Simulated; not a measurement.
# P6KClAs4, PBEsol with spin-orbit coupling: a self-consistent calculation at fixed positions

Program: an electronic-structure code (development build), plane waves with its own PAW datasets. The cell is a known structure type with other elements put in, at an estimated volume. It was generated, and needn't be a real material.

## Input

Lengths are in Å, energies in eV and positions fractional. Keys for the starting density, mixing and convergence are left out.

```yaml
crystal:
  lattice:
    - [5.822951, 0.0, 0.0]
    - [-2.911476, 5.042829, 0.0]
    - [0.0, 0.0, 9.845355]
  atoms:
    - { symbol: P, position: [0.5, 0.0, 0.3136] }
    - { symbol: P, position: [0.5, 0.5, 0.3136] }
    - { symbol: P, position: [0.0, 0.5, 0.3136] }
    - { symbol: P, position: [0.0, 0.5, 0.6864] }
    - { symbol: P, position: [0.5, 0.5, 0.6864] }
    - { symbol: P, position: [0.5, 0.0, 0.6864] }
    - { symbol: K, position: [0.0, 0.0, 0.5] }
    - { symbol: Cl, position: [0.0, 0.0, 0.0] }
    - { symbol: As, position: [0.3333, 0.6667, 0.20533] }
    - { symbol: As, position: [0.6666, 0.3333, 0.20533] }
    - { symbol: As, position: [0.3333, 0.6667, 0.79467] }
    - { symbol: As, position: [0.6667, 0.3334, 0.79467] }
kpoints:
  mp_grid: { grid: [4, 4, 2], shift: [0.0, 0.0, 0.5] }
magnetization:
  noncollinear: true
  spin_orbit: true
scf:
  occupations: { method: fermi_dirac, width: 0.0103 }
hamiltonian:
  pseudopotentials: { kind: paw_fr }
  xc: pbesol
basis:
  ecutwfc: 420
```

## Result

- Free energy: -26255.2376 eV per cell, -2187.9365 eV per atom (its zero depends on the PAW datasets)
- Energy extrapolated to zero smearing: -26255.2348 eV per cell
- Valence electrons: 106
- k-points at the start of the run: 10
- Spin: spinor wavefunctions, with every site's spin moment under 0.01 μB

Electrons near each atom are the smooth valence density's integral over a sphere (radii in Å: P 1.39, K 1.40, Cl 1.28, As 1.40). The spheres may overlap, only waves up to 11 Å⁻¹ are summed, and the values aren't ionic charges.

| Atom | Electrons |
|---|---|
| P 1 | 5.30 |
| P 2 | 5.30 |
| P 3 | 5.30 |
| P 4 | 5.30 |
| P 5 | 5.30 |
| P 6 | 5.30 |
| K 7 | 7.85 |
| Cl 8 | 6.07 |
| As 9 | 15.20 |
| As 10 | 15.20 |
| As 11 | 15.20 |
| As 12 | 15.20 |

Long-wave Fourier components of the smooth valence density, as its integral over the cell times exp(-iG·r), in electrons:

| h k l | d, Å | Re | Im |
|---|---|---|---|
| 0 0 1 | 9.845 | 3.63 | 0.00 |
| 1 0 0 | 5.043 | -19.7 | 0.00 |
| 0 1 0 | 5.043 | -19.7 | 0.00 |
| 1 -1 0 | 5.043 | -19.7 | -0.01 |
| 0 0 2 | 4.923 | -44.1 | 0.00 |
| 0 1 1 | 4.488 | -5.62 | -0.01 |
| 0 1 -1 | 4.488 | -5.61 | 0.01 |
| 1 0 1 | 4.488 | -5.62 | 0.01 |
| 1 0 -1 | 4.488 | -5.61 | -0.01 |
| 1 -1 1 | 4.488 | -5.61 | 0.00 |
| 1 -1 -1 | 4.488 | -5.61 | 0.00 |
| 0 1 2 | 3.523 | 32.0 | -0.01 |
| 0 1 -2 | 3.523 | 32.0 | 0.00 |
| 1 0 2 | 3.523 | 32.0 | 0.01 |

This state isn't known to be the ground state.
